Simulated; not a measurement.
# Gd2F12Cd2, r2SCAN: a self-consistent calculation at fixed positions

Program: an electronic-structure code (development build), plane waves with its own PAW datasets. The cell is a known structure type with other elements put in, at an estimated volume. It was generated, and needn't be a real material.

## Input

Lengths are in Å, energies in eV and positions fractional. Keys for the starting density, mixing and convergence are left out.

```yaml
crystal:
  lattice:
    - [5.103825, 0.0, 0.0]
    - [0.0, 5.103825, 0.0]
    - [0.0, 0.0, 8.777403]
  atoms:
    - { symbol: Gd, position: [0.0, 0.0, 0.0] }
    - { symbol: Gd, position: [0.0, 0.0, 0.5] }
    - { symbol: F, position: [0.196, 0.196, 0.25] }
    - { symbol: F, position: [0.804, 0.196, 0.75] }
    - { symbol: F, position: [0.804, 0.804, 0.25] }
    - { symbol: F, position: [0.196, 0.804, 0.75] }
    - { symbol: F, position: [0.804, 0.804, 0.75] }
    - { symbol: F, position: [0.196, 0.804, 0.25] }
    - { symbol: F, position: [0.196, 0.196, 0.75] }
    - { symbol: F, position: [0.804, 0.196, 0.25] }
    - { symbol: F, position: [0.0, 0.5, 0.5] }
    - { symbol: F, position: [0.5, 0.0, 0.0] }
    - { symbol: F, position: [0.5, 0.5, 0.0] }
    - { symbol: F, position: [0.5, 0.5, 0.5] }
    - { symbol: Cd, position: [0.5, 0.5, 0.25] }
    - { symbol: Cd, position: [0.5, 0.5, 0.75] }
kpoints:
  mp_grid: { grid: [4, 4, 2], shift: [0.5, 0.5, 0.5] }
magnetization:
  spin_polarized: false
scf:
  occupations: { method: cold, width: 0.0379 }
hamiltonian:
  pseudopotentials: { kind: paw }
  xc: r2scan
basis:
  ecutwfc: 500
```

## Result

- Free energy: -44932.4408 eV per cell, -2808.2775 eV per atom (its zero depends on the PAW datasets)
- Energy extrapolated to zero smearing: -44932.4370 eV per cell
- Valence electrons: 160
- k-points at the start of the run: 16 (the crystal's symmetry wasn't imposed)
- Spin: not polarised

Electrons near each atom are the smooth valence density's integral over a sphere (radii in Å: Gd 1.40, F 0.96, Cd 1.40). The spheres may overlap, only waves up to 11 Å⁻¹ are summed, and the values aren't ionic charges.

| Atom | Electrons |
|---|---|
| Gd 1 | 15.38 |
| Gd 2 | 15.38 |
| F 3 | 6.67 |
| F 4 | 6.67 |
| F 5 | 6.67 |
| F 6 | 6.67 |
| F 7 | 6.67 |
| F 8 | 6.67 |
| F 9 | 6.67 |
| F 10 | 6.67 |
| F 11 | 6.65 |
| F 12 | 6.65 |
| F 13 | 6.70 |
| F 14 | 6.70 |
| Cd 15 | 18.67 |
| Cd 16 | 18.67 |

Long-wave Fourier components of the smooth valence density, as its integral over the cell times exp(-iG·r), in electrons:

| h k l | d, Å | Re | Im |
|---|---|---|---|
| 0 1 0 | 5.104 | -1.60 | 0.00 |
| 1 0 0 | 5.104 | -1.60 | 0.00 |
| 0 1 1 | 4.412 | 13.1 | 0.00 |
| 0 1 -1 | 4.412 | 13.1 | 0.00 |
| 1 0 1 | 4.412 | -13.1 | 0.00 |
| 1 0 -1 | 4.412 | -13.1 | 0.00 |
| 0 0 2 | 4.389 | -31.2 | 0.00 |
| 1 1 0 | 3.609 | 58.7 | 0.00 |
| 1 -1 0 | 3.609 | 58.7 | 0.00 |
| 0 1 2 | 3.328 | 24.1 | 0.00 |
| 0 1 -2 | 3.328 | 24.1 | 0.00 |
| 1 0 2 | 3.328 | 24.1 | 0.00 |
| 1 0 -2 | 3.328 | 24.1 | 0.00 |
| 1 1 2 | 2.788 | -10.4 | 0.00 |

This state isn't known to be the ground state.
